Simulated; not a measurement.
# In3Rh3Dy3, a composed functional: a self-consistent calculation at fixed positions

Program: an electronic-structure code (development build), plane waves with its own PAW datasets. The cell is a known structure type with other elements put in, at an estimated volume. It was generated, and needn't be a real material.

## Input

Lengths are in Å, energies in eV and positions fractional. Keys for the starting density, mixing and convergence are left out.

```yaml
crystal:
  lattice:
    - [3.70538275, 6.41790702, 0.0]
    - [-3.70538275, 6.41790702, 0.0]
    - [0.0, 0.0, 3.92303918]
  atoms:
    - { symbol: In, position: [0.74758, 0.25242, 0.0] }
    - { symbol: In, position: [0.25242, 0.0, 0.0] }
    - { symbol: In, position: [0.0, 0.74758, 0.0] }
    - { symbol: Rh, position: [0.0, 0.0, 0.5] }
    - { symbol: Rh, position: [0.3333, 0.3334, 0.0] }
    - { symbol: Rh, position: [0.6667, 0.6666, 0.0] }
    - { symbol: Dy, position: [0.40915, 0.59085, 0.5] }
    - { symbol: Dy, position: [0.59085, 0.0, 0.5] }
    - { symbol: Dy, position: [0.0, 0.40915, 0.5] }
kpoints:
  mp_grid: { grid: [3, 3, 5], shift: [0.0, 0.0, 0.5] }
magnetization:
  spin_polarized: false
scf:
  occupations: { method: fermi_dirac }
  lower_state_search: standard
hamiltonian:
  pseudopotentials: { kind: paw }
  xc: { exchange: r2scan, correlation: pbe }
basis:
  ecutwfc: 500
```

## Result

- Free energy: -67921.0753 eV per cell, -7546.7861 eV per atom (its zero depends on the PAW datasets)
- Energy extrapolated to zero smearing: -67920.6238 eV per cell
- Valence electrons: 150
- k-points at the start of the run: 23 (the crystal's symmetry wasn't imposed)
- Spin: not polarised

Electrons near each atom are the smooth valence density's integral over a sphere (radii in Å: In 1.40, Rh 1.40, Dy 1.40). The spheres may overlap, only waves up to 11 Å⁻¹ are summed, and the values aren't ionic charges.

| Atom | Electrons |
|---|---|
| In 1 | 11.66 |
| In 2 | 11.66 |
| In 3 | 11.66 |
| Rh 4 | 16.47 |
| Rh 5 | 16.34 |
| Rh 6 | 16.34 |
| Dy 7 | 17.85 |
| Dy 8 | 17.85 |
| Dy 9 | 17.85 |

Long-wave Fourier components of the smooth valence density, as its integral over the cell times exp(-iG·r), in electrons:

| h k l | d, Å | Re | Im |
|---|---|---|---|
| 1 0 0 | 6.418 | -1.08 | 0.00 |
| 0 1 0 | 6.418 | -1.10 | 0.00 |
| 1 1 0 | 6.418 | -1.08 | 0.00 |
| 0 0 1 | 3.923 | -3.73 | 0.00 |
| 1 -1 0 | 3.705 | 10.2 | 10.5 |
| 2 1 0 | 3.705 | 10.2 | -10.5 |
| 1 2 0 | 3.705 | 10.2 | 10.5 |
| 1 0 1 | 3.347 | -6.27 | 0.00 |
| 1 0 -1 | 3.347 | -6.28 | 0.00 |
| 0 1 1 | 3.347 | -6.29 | 0.00 |
| 0 1 -1 | 3.347 | -6.29 | 0.00 |
| 1 1 1 | 3.347 | -6.28 | 0.00 |
| 1 1 -1 | 3.347 | -6.27 | 0.00 |
| 2 0 0 | 3.209 | 16.2 | 0.00 |

This state isn't known to be the ground state.
